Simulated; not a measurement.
# Ce3Au3Al3, PBE: a self-consistent calculation at fixed positions

Program: an electronic-structure code (development build), plane waves with its own PAW datasets. The cell is a known structure type with other elements put in, then strained and with its atoms displaced. It was generated, and needn't be a real material.

## Input

Lengths are in Å, energies in eV and positions fractional. Keys for the starting density, mixing and convergence are left out.

```yaml
crystal:
  lattice:
    - [3.837151, 6.532377, -0.110921]
    - [-3.679801, 6.441531, -0.003372]
    - [-0.059461, -0.036482, 4.122846]
  atoms:
    - { symbol: Ce, position: [0.586937, 0.418067, 0.50062] }
    - { symbol: Ce, position: [0.416195, 0.002901, 0.490184] }
    - { symbol: Ce, position: [0.987278, 0.596493, 0.499202] }
    - { symbol: Au, position: [0.0007, 0.992726, 0.514895] }
    - { symbol: Au, position: [0.334021, 0.328509, 0.989232] }
    - { symbol: Au, position: [0.660162, 0.667386, 0.021802] }
    - { symbol: Al, position: [0.239555, 0.756121, 0.978913] }
    - { symbol: Al, position: [0.751142, 0.006744, 0.000642] }
    - { symbol: Al, position: [0.995003, 0.245017, 0.999031] }
kpoints:
  mp_grid: { grid: [3, 3, 5], shift: [0.0, 0.5, 0.5] }
magnetization:
  spin_polarized: false
scf:
  occupations: { method: fermi_dirac }
  lower_state_search: "off"
hamiltonian:
  pseudopotentials: { kind: paw }
  xc: pbe
basis:
  ecutwfc: 420
```

## Result

- Free energy: -60793.1298 eV per cell, -6754.7922 eV per atom (its zero depends on the PAW datasets)
- Energy extrapolated to zero smearing: -60792.7723 eV per cell
- Valence electrons: 102
- k-points at the start of the run: 23
- Spin: not polarised

Electrons near each atom are the smooth valence density's integral over a sphere (radii in Å: Ce 1.40, Au 1.40, Al 1.40). The spheres may overlap, only waves up to 11 Å⁻¹ are summed, and the values aren't ionic charges.

| Atom | Electrons |
|---|---|
| Ce 1 | 9.36 |
| Ce 2 | 9.36 |
| Ce 3 | 9.35 |
| Au 4 | 18.00 |
| Au 5 | 17.96 |
| Au 6 | 18.00 |
| Al 7 | 2.03 |
| Al 8 | 2.02 |
| Al 9 | 1.99 |

Long-wave Fourier components of the smooth valence density, as its integral over the cell times exp(-iG·r), in electrons:

| h k l | d, Å | Re | Im |
|---|---|---|---|
| 1 0 0 | 6.569 | -5.26 | 0.61 |
| 1 1 0 | 6.485 | -4.51 | 0.09 |
| 0 1 0 | 6.435 | -3.80 | 1.03 |
| 0 0 1 | 4.121 | -2.60 | 0.08 |
| 2 1 0 | 3.786 | 32.9 | 11.5 |
| 1 -1 0 | 3.756 | 33.2 | -11.3 |
| 1 2 0 | 3.709 | 31.8 | -7.07 |
| 1 0 -1 | 3.545 | -24.1 | -2.87 |
| 1 1 -1 | 3.506 | -18.4 | -2.86 |
| 0 1 1 | 3.496 | -18.7 | 0.11 |
| 1 1 1 | 3.451 | -23.4 | 1.33 |
| 0 1 -1 | 3.446 | -23.0 | -2.58 |
| 1 0 1 | 3.439 | -19.4 | 1.22 |
| 2 0 0 | 3.285 | 10.4 | 0.16 |

This state isn't known to be the ground state.
